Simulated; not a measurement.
# Mn3ZnN2CdCo3, a composed functional: a self-consistent calculation at fixed positions

Program: an electronic-structure code (development build), plane waves with its own PAW datasets. The cell is a stack of two films. It was generated, and needn't be a real material.

## Input

Lengths are in Å, energies in eV and positions fractional. Keys for the starting density, mixing and convergence are left out.

```yaml
crystal:
  lattice:
    - [3.804523, 0.001254, -1.2e-05]
    - [0.001254, 3.801381, -0.027543]
    - [-2.7e-05, -0.062306, 8.594225]
  atoms:
    - { symbol: Mn, position: [0.66715, 0.324491, 0.342231], spin: 1.37 }
    - { symbol: Mn, position: [0.667608, 0.843745, 0.124017], spin: 1.37 }
    - { symbol: Mn, position: [0.182746, 0.844506, 0.322992], spin: 1.37 }
    - { symbol: Zn, position: [0.157564, 0.315797, 0.110968], spin: 1.37 }
    - { symbol: "N", position: [0.649738, 0.857379, 0.350068], spin: 1.37 }
    - { symbol: Cd, position: [0.408992, 0.440338, 0.621462], spin: 1.37 }
    - { symbol: Co, position: [0.411342, 0.923106, 0.82671], spin: 1.37 }
    - { symbol: Co, position: [0.90753, 0.409904, 0.825137], spin: 1.37 }
    - { symbol: Co, position: [0.922813, 0.920245, 0.611588], spin: 1.37 }
    - { symbol: "N", position: [0.946055, 0.902257, 0.825064], spin: 1.37 }
kpoints:
  mp_grid: { grid: [5, 5, 2], shift: [0.5, 0.0, 0.5] }
magnetization:
  spin_polarized: true
scf:
  occupations: { method: fermi_dirac, width: 0.0529 }
  lower_state_search: "off"
hamiltonian:
  pseudopotentials: { kind: paw }
  xc: { exchange: r2scan, correlation: pbesol }
basis:
  ecutwfc: 500
```

## Result

- Free energy: -39508.6942 eV per cell, -3950.8694 eV per atom (its zero depends on the PAW datasets)
- Valence electrons: 138
- Spin: collinear
- Total spin moment of the cell: about 14.2 μB

Electrons near each atom are the smooth valence density's integral over a sphere (radii in Å: Mn 1.40, Zn 1.40, N 1.02, Cd 1.40, Co 1.39). The spheres may overlap, only waves up to 11 Å⁻¹ are summed, and the values aren't ionic charges. The spin moments are the program's own, from other spheres that don't overlap.

| Atom | Electrons | Spin moment, μB |
|---|---|---|
| Mn 1 | 15.11 | 2.82 |
| Mn 2 | 14.55 | 3.20 |
| Mn 3 | 15.19 | 2.68 |
| Zn 4 | 11.46 | -0.11 |
| N 5 | 5.30 | -0.09 |
| Cd 6 | 19.13 | -0.03 |
| Co 7 | 17.27 | 1.29 |
| Co 8 | 17.20 | 1.31 |
| Co 9 | 16.94 | 1.42 |
| N 10 | 5.18 | 0.06 |

Long-wave Fourier components of the smooth valence density, as its integral over the cell times exp(-iG·r), in electrons:

| h k l | d, Å | Re | Im |
|---|---|---|---|
| 0 0 1 | 8.594 | -7.00 | 10.9 |
| 0 0 2 | 4.297 | -27.9 | -0.63 |
| 1 0 0 | 3.804 | -1.07 | 4.50 |
| 0 1 0 | 3.801 | 8.04 | 5.62 |
| 0 1 -1 | 3.495 | 0.76 | 3.57 |
| 1 0 1 | 3.479 | 6.87 | 5.25 |
| 1 0 -1 | 3.479 | 0.01 | -5.02 |
| 0 1 1 | 3.458 | 4.89 | -4.65 |
| 0 1 -2 | 2.868 | -3.54 | -7.24 |
| 0 0 3 | 2.865 | -0.92 | 1.43 |
| 1 0 2 | 2.848 | -3.29 | -0.31 |
| 1 0 -2 | 2.848 | 3.90 | 0.15 |
| 0 1 2 | 2.827 | -2.78 | 0.82 |
| 1 1 0 | 2.690 | 3.44 | -0.26 |

A later search on this cell and these settings reached a state 22 meV per atom lower, so the state above isn't the ground state.
